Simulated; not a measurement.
# TaGa3, a composed functional: a self-consistent calculation at fixed positions

Program: an electronic-structure code (development build), plane waves with its own PAW datasets. The cell matches entry 1561490 of the Crystallography Open Database, at 1.012 times its volume per atom.

## Input

Lengths are in Å, energies in eV and positions fractional. Keys for the starting density, mixing and convergence are left out.

```yaml
crystal:
  lattice:
    - [0.0, 3.785159, 0.0]
    - [3.785159, 0.0, 0.0]
    - [1.89258, 1.89258, -4.381677]
  atoms:
    - { symbol: Ta, position: [0.0, 0.0, 0.0] }
    - { symbol: Ga, position: [0.5, 0.5, 0.0] }
    - { symbol: Ga, position: [0.25, 0.75, 0.5] }
    - { symbol: Ga, position: [0.75, 0.25, 0.5] }
kpoints:
  mp_grid: { grid: [3, 3, 3], shift: [0, 0, 0] }
magnetization:
  spin_polarized: false
scf:
  occupations: { method: fermi_dirac }
hamiltonian:
  pseudopotentials: { kind: paw }
  xc: { preset: r2scan0, exx: 0.152 }
basis:
  ecutwfc: 500
```

## Result

The hybrid ran on the mesh above. Its free energy and density were then corrected to a 5×5×4 mesh, by adding the change that an r2SCAN run showed between the two meshes.

- Free energy: -21311.2925 eV per cell, -5327.8231 eV per atom (its zero depends on the PAW datasets)
- Valence electrons: 52
- k-points at the start of the run: 6
- Spin: not polarised

Electrons near each atom are the smooth valence density's integral over a sphere (radii in Å: Ta 1.40, Ga 1.40). The spheres may overlap, only waves up to 11 Å⁻¹ are summed, and the values aren't ionic charges.

| Atom | Electrons |
|---|---|
| Ta 1 | 11.23 |
| Ga 2 | 12.28 |
| Ga 3 | 12.21 |
| Ga 4 | 12.21 |

Long-wave Fourier components of the smooth valence density, as its integral over the cell times exp(-iG·r), in electrons:

| h k l | d, Å | Re | Im |
|---|---|---|---|
| 0 0 1 | 4.382 | -1.53 | 0.00 |
| 0 1 0 | 3.475 | -2.08 | 0.00 |
| 1 0 0 | 3.475 | -2.08 | 0.00 |
| 1 0 1 | 3.475 | -2.08 | 0.00 |
| 0 1 1 | 3.475 | -2.08 | 0.00 |
| 1 1 1 | 2.676 | -2.87 | 0.00 |
| 1 -1 0 | 2.676 | -2.89 | 0.00 |
| 0 1 -1 | 2.313 | -3.37 | 0.00 |
| 0 1 2 | 2.313 | -3.37 | 0.00 |
| 1 0 2 | 2.313 | -3.37 | 0.00 |
| 1 0 -1 | 2.313 | -3.37 | 0.00 |
| 1 1 0 | 2.284 | 27.3 | 0.00 |
| 1 1 2 | 2.284 | 27.3 | 0.00 |
| 1 -1 1 | 2.284 | 27.3 | 0.00 |

This state isn't known to be the ground state.
